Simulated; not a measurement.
# P2Te2Cl2, a composed functional: a self-consistent calculation at fixed positions

Program: an electronic-structure code (development build), plane waves with its own PAW datasets. The cell is a known structure type with other elements put in, at an estimated volume. It was generated, and needn't be a real material.

## Input

Lengths are in Å, energies in eV and positions fractional. Keys for the starting density, mixing and convergence are left out.

```yaml
crystal:
  lattice:
    - [4.368566, 0.0, 0.0]
    - [0.0, 4.368566, 0.0]
    - [0.0, 0.0, 8.917795]
  atoms:
    - { symbol: P, position: [0.0, 0.5, 0.15] }
    - { symbol: P, position: [0.5, 0.0, 0.85] }
    - { symbol: Te, position: [0.0, 0.5, 0.655] }
    - { symbol: Te, position: [0.5, 0.0, 0.345] }
    - { symbol: Cl, position: [0.0, 0.0, 0.0] }
    - { symbol: Cl, position: [0.5, 0.5, 0.0] }
kpoints:
  mp_grid: { grid: [3, 3, 1], shift: [0, 0, 0] }
magnetization:
  spin_polarized: false
scf:
  occupations: { method: cold, width: 0.0841 }
hamiltonian:
  pseudopotentials: { kind: paw }
  xc:
    exchange: pbe
    correlation: pbe
    exx: { coeff: 0.127, omega: 0.257 }
basis:
  ecutwfc: 420
```

## Result

The hybrid ran on the mesh above. Its free energy and density were then corrected to a 4×4×2 mesh, by adding the change that a PBE run showed between the two meshes.

- Free energy: -17629.7943 eV per cell, -2938.2990 eV per atom (its zero depends on the PAW datasets)
- Valence electrons: 56
- k-points at the start of the run: 3
- Spin: not polarised

Electrons near each atom are the smooth valence density's integral over a sphere (radii in Å: P 1.39, Te 1.40, Cl 1.28). The spheres may overlap, only waves up to 11 Å⁻¹ are summed, and the values aren't ionic charges.

| Atom | Electrons |
|---|---|
| P 1 | 3.81 |
| P 2 | 3.81 |
| Te 3 | 13.81 |
| Te 4 | 13.81 |
| Cl 5 | 6.20 |
| Cl 6 | 6.20 |

Long-wave Fourier components of the smooth valence density, as its integral over the cell times exp(-iG·r), in electrons:

| h k l | d, Å | Re | Im |
|---|---|---|---|
| 0 0 1 | 8.918 | 1.20 | 0.00 |
| 0 0 2 | 4.459 | -0.85 | 0.00 |
| 0 1 1 | 3.923 | 0.00 | -14.7 |
| 0 1 -1 | 3.923 | 0.00 | 14.7 |
| 1 0 1 | 3.923 | 0.00 | 14.7 |
| 1 0 -1 | 3.923 | 0.00 | -14.7 |
| 0 1 2 | 3.120 | 0.00 | 21.1 |
| 0 1 -2 | 3.120 | 0.00 | -21.1 |
| 1 0 2 | 3.120 | 0.00 | -21.1 |
| 1 0 -2 | 3.120 | 0.00 | 21.1 |
| 1 1 0 | 3.089 | -15.3 | 0.00 |
| 1 -1 0 | 3.089 | -15.3 | 0.00 |
| 0 0 3 | 2.973 | 21.8 | 0.00 |
| 1 1 1 | 2.919 | 15.1 | 0.00 |

This state isn't known to be the ground state.
